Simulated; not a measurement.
# Na3F6PH4Pt, a composed functional: a self-consistent calculation at fixed positions

Program: an electronic-structure code (development build), plane waves with its own PAW datasets. The cell is a stack of two films. It was generated, and needn't be a real material.

## Input

Lengths are in Å, energies in eV and positions fractional. Keys for the starting density, mixing and convergence are left out.

```yaml
crystal:
  lattice:
    - [5.150699, -0.075098, 0.040802]
    - [-2.527395, 4.477485, -0.084654]
    - [0.072382, -0.131639, 9.15507]
  atoms:
    - { symbol: Na, position: [0.507707, 0.1394, 0.309705] }
    - { symbol: F, position: [0.699907, 0.944529, 0.159534] }
    - { symbol: F, position: [0.130959, 0.97907, 0.150948] }
    - { symbol: F, position: [0.322272, 0.338129, 0.446595] }
    - { symbol: F, position: [0.903226, 0.361319, 0.434138] }
    - { symbol: F, position: [0.323, 0.76359, 0.44766] }
    - { symbol: F, position: [0.700094, 0.552483, 0.151881] }
    - { symbol: P, position: [0.841508, 0.806114, 0.045353] }
    - { symbol: H, position: [0.343089, 0.81783, 0.828674] }
    - { symbol: H, position: [0.904658, 0.398386, 0.848643] }
    - { symbol: H, position: [0.061311, 0.228475, 0.64898] }
    - { symbol: H, position: [0.482524, 0.638267, 0.659159] }
    - { symbol: Pt, position: [0.177981, 0.517011, 0.753319] }
    - { symbol: Na, position: [0.520617, 0.173837, 0.653911] }
    - { symbol: Na, position: [0.840542, 0.821746, 0.855156] }
kpoints:
  mp_grid: { grid: [4, 4, 2], shift: [0.0, 0.0, 0.5] }
magnetization:
  spin_polarized: false
scf:
  occupations: { method: methfessel_paxton, width: 0.0127 }
  lower_state_search: "off"
hamiltonian:
  pseudopotentials: { kind: paw }
  xc: { exchange: r2scan, correlation: pbe }
basis:
  ecutwfc: 500
```

## Result

- Free energy: -22673.3618 eV per cell, -1511.5575 eV per atom (its zero depends on the PAW datasets)
- Energy extrapolated to zero smearing: -22673.3616 eV per cell
- Valence electrons: 96
- k-points at the start of the run: 16
- Spin: not polarised

Electrons near each atom are the smooth valence density's integral over a sphere (radii in Å: Na 1.40, F 0.96, P 1.39, H 0.66, Pt 1.40). The spheres may overlap, only waves up to 11 Å⁻¹ are summed, and the values aren't ionic charges.

| Atom | Electrons |
|---|---|
| Na 1 | 8.66 |
| F 2 | 6.87 |
| F 3 | 6.85 |
| F 4 | 6.55 |
| F 5 | 6.54 |
| F 6 | 6.54 |
| F 7 | 6.93 |
| P 8 | 8.71 |
| H 9 | 0.82 |
| H 10 | 0.81 |
| H 11 | 0.72 |
| H 12 | 0.70 |
| Pt 13 | 17.64 |
| Na 14 | 8.24 |
| Na 15 | 9.12 |

Long-wave Fourier components of the smooth valence density, as its integral over the cell times exp(-iG·r), in electrons:

| h k l | d, Å | Re | Im |
|---|---|---|---|
| 0 0 1 | 9.151 | -6.21 | 0.64 |
| 0 0 2 | 4.576 | -15.8 | -0.28 |
| 1 -1 0 | 4.462 | -5.71 | 1.11 |
| 1 0 0 | 4.449 | -3.09 | -3.72 |
| 0 1 0 | 4.439 | -2.88 | -0.45 |
| 1 -1 1 | 4.056 | 5.25 | -8.03 |
| 0 1 -1 | 4.040 | 12.0 | 34.5 |
| 1 0 -1 | 4.002 | 0.08 | 7.03 |
| 1 0 1 | 4.000 | 23.3 | 25.1 |
| 1 -1 -1 | 3.967 | 32.1 | 2.68 |
| 0 1 1 | 3.950 | 4.54 | 2.79 |
| 1 -1 2 | 3.240 | -1.34 | -7.60 |
| 0 1 -2 | 3.233 | 1.34 | 7.96 |
| 1 0 -2 | 3.191 | -4.13 | -3.71 |

This state isn't known to be the ground state.
